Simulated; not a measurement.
# Se4Tb2Li2, r2SCAN +U: a self-consistent calculation at fixed positions

Program: an electronic-structure code (development build), plane waves with its own PAW datasets. The cell is a known structure type with other elements put in, at an estimated volume. It was generated, and needn't be a real material.

## Input

Lengths are in Å, energies in eV and positions fractional. Keys for the starting density, mixing and convergence are left out.

```yaml
crystal:
  lattice:
    - [0.0, 6.94779872, 0.0]
    - [4.01131862, 0.0, 0.0]
    - [0.0, -2.31593358, 6.78227522]
  atoms:
    - { symbol: Se, position: [0.258, 0.0, 0.774] }
    - { symbol: Se, position: [0.758, 0.5, 0.774] }
    - { symbol: Se, position: [0.242, 0.5, 0.226] }
    - { symbol: Se, position: [0.742, 0.0, 0.226] }
    - { symbol: Tb, position: [0.0, 0.0, 0.0] }
    - { symbol: Tb, position: [0.5, 0.5, 0.0] }
    - { symbol: Li, position: [0.0, 0.5, 0.5] }
    - { symbol: Li, position: [0.5, 0.0, 0.5] }
kpoints:
  mp_grid: { grid: [3, 5, 3], shift: [0.0, 0.5, 0.5] }
magnetization:
  spin_polarized: true
scf:
  occupations: { method: cold, width: 0.0794 }
hamiltonian:
  pseudopotentials: { kind: paw }
  xc: r2scan
  hubbard: { projectors: atomic, sites: [{ species: Tb, l: f, u_eff: 4.52 }] }
basis:
  ecutwfc: 500
```

## Result

- Free energy: -42251.1915 eV per cell, -5281.3989 eV per atom (its zero depends on the PAW datasets)
- Energy extrapolated to zero smearing: -42251.1915 eV per cell
- Valence electrons: 108
- k-points at the start of the run: 23 (the crystal's symmetry wasn't imposed)
- Spin: collinear
- Total spin moment of the cell: about 0.0 μB

Electrons near each atom are the smooth valence density's integral over a sphere (radii in Å: Se 1.40, Tb 1.40, Li 1.40). The spheres may overlap, only waves up to 11 Å⁻¹ are summed, and the values aren't ionic charges. The spin moments are the program's own, from other spheres that don't overlap.

| Atom | Electrons | Spin moment, μB |
|---|---|---|
| Se 1 | 15.21 | -0.01 |
| Se 2 | 15.21 | 0.01 |
| Se 3 | 15.21 | 0.01 |
| Se 4 | 15.21 | -0.01 |
| Tb 5 | 16.74 | -6.01 |
| Tb 6 | 16.74 | 6.01 |
| Li 7 | 2.30 | 0.00 |
| Li 8 | 2.30 | 0.00 |

Long-wave Fourier components of the smooth valence density, as its integral over the cell times exp(-iG·r), in electrons:

| h k l | d, Å | Re | Im |
|---|---|---|---|
| 0 0 1 | 6.782 | 37.2 | 0.00 |
| 1 1 0 | 3.424 | 18.9 | 0.00 |
| 1 -1 0 | 3.424 | 18.9 | 0.00 |
| 2 0 -1 | 3.424 | 18.9 | 0.00 |
| 0 0 2 | 3.391 | -16.3 | 0.00 |
| 1 1 -1 | 3.288 | -18.0 | 0.00 |
| 1 -1 -1 | 3.288 | -18.0 | 0.00 |
| 2 0 0 | 3.288 | -18.0 | 0.00 |
| 1 1 1 | 2.869 | 67.3 | 0.00 |
| 1 -1 1 | 2.869 | 67.3 | 0.00 |
| 2 0 -2 | 2.869 | 67.3 | 0.00 |
| 1 1 -2 | 2.642 | 7.25 | 0.00 |
| 1 -1 -2 | 2.642 | 7.25 | 0.00 |
| 2 0 1 | 2.642 | 7.25 | 0.00 |

This state isn't known to be the ground state. An open f shell has many self-consistent states, and a run often ends in a higher one.
